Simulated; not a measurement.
# Er4Co2Si4, PBE: a self-consistent calculation at fixed positions

Program: an electronic-structure code (development build), plane waves with its own PAW datasets. The cell is strained, with displaced atoms. It was generated, and needn't be a real material.

## Input

Lengths are in Å, energies in eV and positions fractional. Keys for the starting density, mixing and convergence are left out.

```yaml
crystal:
  lattice:
    - [-0.013718, 4.131132, -0.005105]
    - [5.209501, -2.082714, -0.016049]
    - [-0.383744, 2.077675, -8.708946]
  atoms:
    - { symbol: Er, position: [0.01368, 0.669001, 0.671717], spin: 3.0 }
    - { symbol: Er, position: [0.962124, 0.323013, 0.326505], spin: -3.0 }
    - { symbol: Co, position: [0.263382, 0.89884, 0.371456], spin: 3.0 }
    - { symbol: Co, position: [0.730869, 0.111101, 0.635259], spin: -3.0 }
    - { symbol: Si, position: [0.462873, 0.850468, 0.884359], spin: 0.0 }
    - { symbol: Si, position: [0.518698, 0.15168, 0.139376], spin: 0.0 }
    - { symbol: Si, position: [0.333223, 0.27233, 0.549217], spin: 0.0 }
    - { symbol: Si, position: [0.664241, 0.759644, 0.433383], spin: 0.0 }
    - { symbol: Er, position: [0.223821, 0.303327, 0.87887], spin: 3.0 }
    - { symbol: Er, position: [0.818383, 0.699209, 0.129748], spin: -3.0 }
kpoints:
  mp_grid: { grid: [5, 4, 2], shift: [0.5, 0.0, 0.5] }
magnetization:
  spin_polarized: true
scf:
  occupations: { method: gaussian, width: 0.0928 }
hamiltonian:
  pseudopotentials: { kind: paw }
  xc: pbe
basis:
  ecutwfc: 420
```

## Result

- Free energy: -61150.1545 eV per cell, -6115.0154 eV per atom (its zero depends on the PAW datasets)
- Energy extrapolated to zero smearing: -61150.1130 eV per cell
- Valence electrons: 138
- k-points at the start of the run: 20
- Spin: collinear
- Total spin moment of the cell: about -0.1 μB

Electrons near each atom are the smooth valence density's integral over a sphere (radii in Å: Er 1.40, Co 1.39, Si 1.40). The spheres may overlap, only waves up to 11 Å⁻¹ are summed, and the values aren't ionic charges. The spin moments are the program's own, from other spheres that don't overlap.

| Atom | Electrons | Spin moment, μB |
|---|---|---|
| Er 1 | 20.00 | 2.65 |
| Er 2 | 20.09 | -2.66 |
| Co 3 | 17.03 | 0.02 |
| Co 4 | 16.83 | -0.11 |
| Si 5 | 3.38 | 0.00 |
| Si 6 | 3.46 | 0.00 |
| Si 7 | 3.57 | -0.01 |
| Si 8 | 3.67 | 0.01 |
| Er 9 | 19.96 | 2.60 |
| Er 10 | 20.02 | -2.60 |

Long-wave Fourier components of the smooth valence density, as its integral over the cell times exp(-iG·r), in electrons:

| h k l | d, Å | Re | Im |
|---|---|---|---|
| 0 0 1 | 8.708 | -14.0 | -1.17 |
| 0 1 0 | 5.199 | -2.38 | -1.09 |
| 0 1 -1 | 4.544 | -22.3 | 0.95 |
| 0 1 1 | 4.388 | -5.42 | -1.05 |
| 0 0 2 | 4.354 | -19.4 | 0.31 |
| 1 -1 1 | 3.771 | 29.9 | 0.63 |
| 1 0 0 | 3.751 | 33.7 | 0.92 |
| 1 -1 0 | 3.744 | -12.2 | -5.10 |
| 1 0 1 | 3.732 | 0.50 | -5.21 |
| 0 1 -2 | 3.405 | -25.1 | -1.46 |
| 0 1 2 | 3.275 | 36.8 | 1.02 |
| 1 -1 2 | 3.233 | -7.85 | 3.05 |
| 1 0 -1 | 3.215 | -13.2 | 0.70 |
| 1 -1 -1 | 3.182 | 40.3 | -1.77 |

This state isn't known to be the ground state. An open f shell has many self-consistent states, and a run often ends in a higher one.
